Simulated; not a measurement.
# O6EuTa2, PBE: a self-consistent calculation at fixed positions

Program: an electronic-structure code (development build), plane waves with its own PAW datasets. The cell matches entry 4031495 of the Crystallography Open Database, at 0.968 times its volume per atom.

## Input

Lengths are in Å, energies in eV and positions fractional. Keys for the starting density, mixing and convergence are left out.

```yaml
crystal:
  lattice:
    - [3.83497844, 0.0, 0.0]
    - [0.0, 3.83497844, 0.0]
    - [0.0, 0.0, 7.71130275]
  atoms:
    - { symbol: O, position: [0.0, 0.5, 0.221] }
    - { symbol: O, position: [0.0, 0.5, 0.779] }
    - { symbol: O, position: [0.5, 0.5, 0.5] }
    - { symbol: O, position: [0.5, 0.5, 0.0] }
    - { symbol: Eu, position: [0.0, 0.0, 0.0] }
    - { symbol: O, position: [0.5, 0.0, 0.224] }
    - { symbol: O, position: [0.5, 0.0, 0.776] }
    - { symbol: Ta, position: [0.5, 0.5, 0.2595] }
    - { symbol: Ta, position: [0.5, 0.5, 0.7405] }
kpoints:
  mp_grid: { grid: [5, 5, 3], shift: [0.0, 0.0, 0.5] }
magnetization:
  spin_polarized: true
scf:
  occupations: { method: fermi_dirac, width: 0.0197 }
hamiltonian:
  pseudopotentials: { kind: paw }
  xc: pbe
basis:
  ecutwfc: 420
```

## Result

- Free energy: -32046.8197 eV per cell, -3560.7577 eV per atom (its zero depends on the PAW datasets)
- Energy extrapolated to zero smearing: -32046.8160 eV per cell
- Valence electrons: 79
- k-points at the start of the run: 18
- Spin: collinear
- Total spin moment of the cell: about 6.8 μB

Electrons near each atom are the smooth valence density's integral over a sphere (radii in Å: O 0.95, Eu 1.40, Ta 1.40). The spheres may overlap, only waves up to 11 Å⁻¹ are summed, and the values aren't ionic charges. The spin moments are the program's own, from other spheres that don't overlap.

| Atom | Electrons | Spin moment, μB |
|---|---|---|
| O 1 | 5.87 | 0.00 |
| O 2 | 5.87 | 0.00 |
| O 3 | 5.91 | 0.00 |
| O 4 | 5.86 | -0.01 |
| Eu 5 | 14.88 | 6.54 |
| O 6 | 5.87 | 0.00 |
| O 7 | 5.87 | 0.00 |
| Ta 8 | 12.39 | 0.02 |
| Ta 9 | 12.39 | 0.02 |

Long-wave Fourier components of the smooth valence density, as its integral over the cell times exp(-iG·r), in electrons:

| h k l | d, Å | Re | Im |
|---|---|---|---|
| 0 0 1 | 7.711 | 17.9 | 0.00 |
| 0 0 2 | 3.856 | -13.4 | 0.00 |
| 0 1 0 | 3.835 | -14.7 | 0.00 |
| 1 0 0 | 3.835 | -14.7 | 0.00 |
| 0 1 1 | 3.434 | 11.5 | 0.00 |
| 0 1 -1 | 3.434 | 11.5 | 0.00 |
| 1 0 1 | 3.434 | 11.9 | 0.00 |
| 1 0 -1 | 3.434 | 11.9 | 0.00 |
| 0 1 2 | 2.719 | 11.7 | 0.00 |
| 0 1 -2 | 2.719 | 11.7 | 0.00 |
| 1 0 2 | 2.719 | 11.9 | 0.00 |
| 1 0 -2 | 2.719 | 11.9 | 0.00 |
| 1 1 0 | 2.712 | 11.8 | 0.00 |
| 1 -1 0 | 2.712 | 11.8 | 0.00 |

This state isn't known to be the ground state.
